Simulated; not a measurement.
# FeF2, PBE with spin-orbit coupling: a self-consistent calculation at fixed positions

Program: an electronic-structure code (development build), plane waves with its own PAW datasets. The cell is a known structure type with other elements put in, at an estimated volume. It was generated, and needn't be a real material.

## Input

Lengths are in Å, energies in eV and positions fractional. Keys for the starting density, mixing and convergence are left out.

```yaml
crystal:
  lattice:
    - [0.0, 2.396998, 2.396998]
    - [2.396998, 0.0, 2.396998]
    - [2.396998, 2.396998, 0.0]
  atoms:
    - { symbol: Fe, position: [0.0, 0.0, 0.0], spin: 4, spin_axis: [0.9266, -0.37471, 0.03178] }
    - { symbol: F, position: [0.25, 0.25, 0.25] }
    - { symbol: F, position: [0.75, 0.75, 0.75] }
kpoints:
  mp_grid: { grid: [6, 6, 6], shift: [0.0, 0.0, 0.0] }
magnetization:
  noncollinear: true
  spin_orbit: true
scf:
  occupations: { method: fermi_dirac, width: 0.044 }
hamiltonian:
  pseudopotentials: { kind: paw_fr }
  xc: pbe
basis:
  ecutwfc: 420
```

## Result

- Free energy: -6096.6735 eV per cell, -2032.2245 eV per atom (its zero depends on the PAW datasets)
- Energy extrapolated to zero smearing: -6096.6523 eV per cell
- Valence electrons: 30
- k-points at the start of the run: 112
- Spin: spinor wavefunctions
- Total spin moment of the cell: about (3.7, -1.5, 0.1) μB

Electrons near each atom are the smooth valence density's integral over a sphere (radii in Å: Fe 1.40, F 0.96). The spheres may overlap, only waves up to 11 Å⁻¹ are summed, and the values aren't ionic charges. The spin moments are the program's own, under a smooth weight round each atom that overlaps its neighbours', so an atom can show some of a neighbour's spin and they needn't add up to the total.

| Atom | Electrons | Spin moment (x, y, z), μB |
|---|---|---|
| Fe 1 | 15.70 | 3.24, -1.31, 0.11 |
| F 2 | 6.81 | 0.49, -0.20, 0.02 |
| F 3 | 6.81 | 0.49, -0.20, 0.02 |

Long-wave Fourier components of the smooth valence density, as the integral over the cell of the density times exp(-iG·r), in electrons:

| h k l | d, Å | Re | Im |
|---|---|---|---|
| 0 0 1 | 2.768 | 10.9 | 0.00 |
| 0 1 0 | 2.768 | 10.9 | 0.00 |
| 1 0 0 | 2.768 | 10.9 | 0.00 |
| 1 1 1 | 2.768 | 10.9 | 0.00 |
| 0 1 1 | 2.397 | 0.39 | 0.00 |
| 1 0 1 | 2.397 | 0.38 | 0.00 |
| 1 1 0 | 2.397 | 0.38 | 0.00 |
| 0 1 -1 | 1.695 | 13.6 | 0.00 |
| 1 0 -1 | 1.695 | 13.6 | 0.00 |
| 1 1 2 | 1.695 | 13.6 | 0.00 |
| 1 2 1 | 1.695 | 13.6 | 0.00 |
| 1 -1 0 | 1.695 | 13.6 | 0.00 |
| 2 1 1 | 1.695 | 13.6 | 0.00 |
| 0 1 2 | 1.445 | 5.72 | 0.00 |

This state isn't known to be the ground state.
